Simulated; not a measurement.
# Na2As4Sn2Cs4, a composed functional: a self-consistent calculation at fixed positions

Program: an electronic-structure code (development build), plane waves with its own PAW datasets. The cell is a known structure type with other elements put in, at an estimated volume, with no exact symmetry. It was generated, and needn't be a real material.

## Input

Lengths are in Å, energies in eV and positions fractional. Keys for the starting density, mixing and convergence are left out.

```yaml
crystal:
  lattice:
    - [-0.0438444, 0.02821122, 6.95345561]
    - [7.12959673, -0.01435897, -0.04376636]
    - [3.57050906, 8.12306719, -3.46681768]
  atoms:
    - { symbol: Na, position: [0.24743, 0.006803, 0.011882] }
    - { symbol: Na, position: [0.765408, 0.987323, 0.016979] }
    - { symbol: As, position: [0.603137, 0.619884, 0.20882] }
    - { symbol: As, position: [0.400783, 0.398273, 0.792593] }
    - { symbol: As, position: [0.899612, 0.815422, 0.801636] }
    - { symbol: As, position: [0.085378, 0.175901, 0.206902] }
    - { symbol: Sn, position: [0.76827, 0.501186, 0.01303] }
    - { symbol: Sn, position: [0.258382, 0.506388, 0.988625] }
    - { symbol: Cs, position: [0.810468, 0.419893, 0.644786] }
    - { symbol: Cs, position: [0.17665, 0.566677, 0.349331] }
    - { symbol: Cs, position: [0.680741, 0.058454, 0.352412] }
    - { symbol: Cs, position: [0.317779, 0.934776, 0.637347] }
kpoints:
  mp_grid: { grid: [3, 3, 3], shift: [0.5, 0.0, 0.0] }
magnetization:
  spin_polarized: false
scf:
  occupations: { method: fermi_dirac }
  lower_state_search: "off"
hamiltonian:
  pseudopotentials: { kind: paw }
  xc: { exchange: b88, correlation: vwn5 }
basis:
  ecutwfc: 420
```

## Result

- Free energy: -57856.5584 eV per cell, -4821.3799 eV per atom (its zero depends on the PAW datasets)
- Energy extrapolated to zero smearing: -57856.4817 eV per cell
- Valence electrons: 142
- k-points at the start of the run: 14
- Spin: not polarised

Electrons near each atom are the smooth valence density's integral over a sphere (radii in Å: Na 1.40, As 1.40, Sn 1.40, Cs 1.40). The spheres may overlap, only waves up to 11 Å⁻¹ are summed, and the values aren't ionic charges.

| Atom | Electrons |
|---|---|
| Na 1 | 8.25 |
| Na 2 | 8.27 |
| As 3 | 14.01 |
| As 4 | 14.02 |
| As 5 | 14.02 |
| As 6 | 14.04 |
| Sn 7 | 12.22 |
| Sn 8 | 12.21 |
| Cs 9 | 6.73 |
| Cs 10 | 6.73 |
| Cs 11 | 6.73 |
| Cs 12 | 6.73 |

Long-wave Fourier components of the smooth valence density, as its integral over the cell times exp(-iG·r), in electrons:

| h k l | d, Å | Re | Im |
|---|---|---|---|
| 0 0 1 | 8.144 | 39.8 | -2.41 |
| 0 1 0 | 6.540 | -17.0 | 2.16 |
| 0 1 1 | 6.522 | -16.6 | -1.10 |
| 1 0 0 | 6.413 | 2.35 | 1.45 |
| 1 0 -1 | 6.376 | -0.28 | 2.18 |
| 1 -1 -1 | 5.009 | -0.42 | 0.08 |
| 1 1 0 | 4.947 | 1.95 | -0.63 |
| 0 1 -1 | 4.328 | -2.48 | 4.47 |
| 0 1 2 | 4.311 | -2.59 | -2.76 |
| 1 0 1 | 4.296 | 5.28 | -0.88 |
| 1 -1 0 | 4.283 | 31.2 | 1.62 |
| 1 0 -2 | 4.263 | -1.88 | -1.38 |
| 1 -1 -2 | 4.250 | -26.5 | -3.90 |
| 1 1 1 | 4.234 | -31.6 | 1.89 |

This state isn't known to be the ground state.
